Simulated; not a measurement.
# Ca3Ru3O9, r2SCAN: a self-consistent calculation at fixed positions

Program: an electronic-structure code (development build), plane waves with its own PAW datasets. The cell is disordered. It was generated, and needn't be a real material.

## Input

Lengths are in Å, energies in eV and positions fractional. Keys for the starting density, mixing and convergence are left out.

```yaml
crystal:
  lattice:
    - [6.371374, 0.591013, -0.491464]
    - [0.440568, 5.942431, -0.124838]
    - [0.80072, 0.08816, 5.013085]
  atoms:
    - { symbol: Ca, position: [0.69264, 0.349196, 0.498428] }
    - { symbol: Ru, position: [0.291946, 0.638915, 0.554126] }
    - { symbol: Ca, position: [0.35666, 0.128636, 0.803867] }
    - { symbol: Ca, position: [0.109613, 0.051822, 0.320321] }
    - { symbol: O, position: [0.055064, 0.935278, 0.86051] }
    - { symbol: O, position: [0.978972, 0.550259, 0.524744] }
    - { symbol: O, position: [0.977189, 0.241821, 0.79781] }
    - { symbol: Ru, position: [0.778369, 0.877291, 0.647175] }
    - { symbol: Ru, position: [0.766349, 0.53964, 0.994303] }
    - { symbol: O, position: [0.48944, 0.077566, 0.265646] }
    - { symbol: O, position: [0.745469, 0.075889, 0.113691] }
    - { symbol: O, position: [0.109601, 0.579719, 0.933046] }
    - { symbol: O, position: [0.414546, 0.563586, 0.93986] }
    - { symbol: O, position: [0.180258, 0.433348, 0.247183] }
    - { symbol: O, position: [0.446722, 0.353565, 0.164355] }
kpoints:
  mp_grid: { grid: [3, 3, 4], shift: [0.0, 0.5, 0.5] }
magnetization:
  spin_polarized: false
scf:
  occupations: { method: cold, width: 0.0251 }
  lower_state_search: "off"
hamiltonian:
  pseudopotentials: { kind: paw }
  xc: r2scan
basis:
  ecutwfc: 500
```

## Result

- Free energy: -28226.7322 eV per cell, -1881.7821 eV per atom (its zero depends on the PAW datasets)
- Energy extrapolated to zero smearing: -28226.7326 eV per cell
- Valence electrons: 132
- k-points at the start of the run: 18
- Spin: not polarised

Electrons near each atom are the smooth valence density's integral over a sphere (radii in Å: Ca 1.40, Ru 1.40, O 0.95). The spheres may overlap, only waves up to 11 Å⁻¹ are summed, and the values aren't ionic charges.

| Atom | Electrons |
|---|---|
| Ca 1 | 8.72 |
| Ru 2 | 14.91 |
| Ca 3 | 8.52 |
| Ca 4 | 8.53 |
| O 5 | 5.47 |
| O 6 | 5.51 |
| O 7 | 5.51 |
| Ru 8 | 14.86 |
| Ru 9 | 14.80 |
| O 10 | 5.50 |
| O 11 | 5.40 |
| O 12 | 5.43 |
| O 13 | 5.54 |
| O 14 | 5.48 |
| O 15 | 5.55 |

Long-wave Fourier components of the smooth valence density, as the integral over the cell of the density times exp(-iG·r), in electrons:

| h k l | d, Å | Re | Im |
|---|---|---|---|
| 1 0 0 | 6.306 | 5.89 | 1.92 |
| 0 1 0 | 5.876 | -12.2 | -0.06 |
| 0 0 1 | 5.060 | 0.29 | 11.2 |
| 1 1 0 | 4.708 | 3.29 | 11.9 |
| 1 0 1 | 4.115 | -6.21 | 13.4 |
| 1 -1 0 | 3.981 | 2.16 | -1.61 |
| 0 1 -1 | 3.845 | 9.02 | -8.54 |
| 0 1 1 | 3.824 | -20.3 | -5.15 |
| 1 0 -1 | 3.797 | 3.56 | -3.03 |
| 1 1 1 | 3.549 | -4.56 | -8.88 |
| 1 1 -1 | 3.353 | -6.62 | -7.37 |
| 1 -1 1 | 3.217 | 3.87 | -6.63 |
| 2 0 0 | 3.153 | -16.7 | 5.45 |
| 1 -1 -1 | 3.047 | 12.4 | -12.9 |

This state isn't known to be the ground state.
